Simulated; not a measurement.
# Ni2F4, a composed functional: a self-consistent calculation at fixed positions

Program: an electronic-structure code (development build), plane waves with its own PAW datasets. The cell is a known structure type with other elements put in, then strained and with its atoms displaced. It was generated, and needn't be a real material.

## Input

Lengths are in Å, energies in eV and positions fractional. Keys for the starting density, mixing and convergence are left out.

```yaml
crystal:
  lattice:
    - [3.253842, -0.014281, -0.112658]
    - [-0.019719, 4.484779, 0.005742]
    - [0.373273, 0.003445, 4.065372]
  atoms:
    - { symbol: Ni, position: [0.972811, 0.02745, 0.946649], spin: 2.0 }
    - { symbol: Ni, position: [0.559705, 0.515708, 0.524766], spin: -2.0 }
    - { symbol: F, position: [0.980803, 0.311416, 0.35303] }
    - { symbol: F, position: [0.503306, 0.79985, 0.211886] }
    - { symbol: F, position: [0.110868, 0.748826, 0.671785] }
    - { symbol: F, position: [0.476251, 0.224193, 0.824073] }
kpoints:
  mp_grid: { grid: [3, 2, 3], shift: [0, 0, 0] }
magnetization:
  spin_polarized: true
scf:
  occupations: { method: methfessel_paxton, width: 0.0375 }
hamiltonian:
  pseudopotentials: { kind: paw }
  xc:
    exchange: pbe
    correlation: pbe
    exx: [{ coeff: 0.301, omega: 1.079 }, { coeff: 0.05 }]
basis:
  ecutwfc: 420
```

## Result

The hybrid ran on the mesh above. Its free energy and density were then corrected to a 6×4×5 mesh, by adding the change that a PBE run showed between the two meshes.

- Free energy: -14907.2592 eV per cell, -2484.5432 eV per atom (its zero depends on the PAW datasets)
- Valence electrons: 64
- k-points at the start of the run: 10
- Spin: collinear
- Total spin moment of the cell: about 0.0 μB

Electrons near each atom are the smooth valence density's integral over a sphere (radii in Å: Ni 1.38, F 0.96). The spheres may overlap, only waves up to 11 Å⁻¹ are summed, and the values aren't ionic charges. The spin moments are the program's own, from other spheres that don't overlap.

| Atom | Electrons | Spin moment, μB |
|---|---|---|
| Ni 1 | 18.10 | 1.64 |
| Ni 2 | 18.65 | -1.64 |
| F 3 | 6.84 | -0.05 |
| F 4 | 6.81 | 0.01 |
| F 5 | 6.90 | -0.01 |
| F 6 | 6.88 | 0.03 |

Long-wave Fourier components of the smooth valence density, as its integral over the cell times exp(-iG·r), in electrons:

| h k l | d, Å | Re | Im |
|---|---|---|---|
| 0 1 0 | 4.485 | 0.38 | -0.85 |
| 0 0 1 | 4.076 | -3.09 | 7.22 |
| 1 0 0 | 3.250 | -0.55 | 3.76 |
| 0 1 1 | 3.020 | 29.3 | -1.12 |
| 0 1 -1 | 3.013 | 26.2 | -7.22 |
| 1 -1 0 | 2.643 | 16.7 | 1.18 |
| 1 1 0 | 2.621 | 22.5 | -6.72 |
| 1 0 1 | 2.615 | 17.6 | 0.43 |
| 1 0 -1 | 2.474 | 11.9 | -3.71 |
| 1 -1 1 | 2.265 | 15.4 | 10.7 |
| 1 1 1 | 2.253 | -14.6 | 16.2 |
| 0 2 0 | 2.242 | 6.41 | -1.87 |
| 1 -1 -1 | 2.173 | -11.5 | -0.61 |
| 1 1 -1 | 2.159 | 12.4 | -1.90 |

This state isn't known to be the ground state.
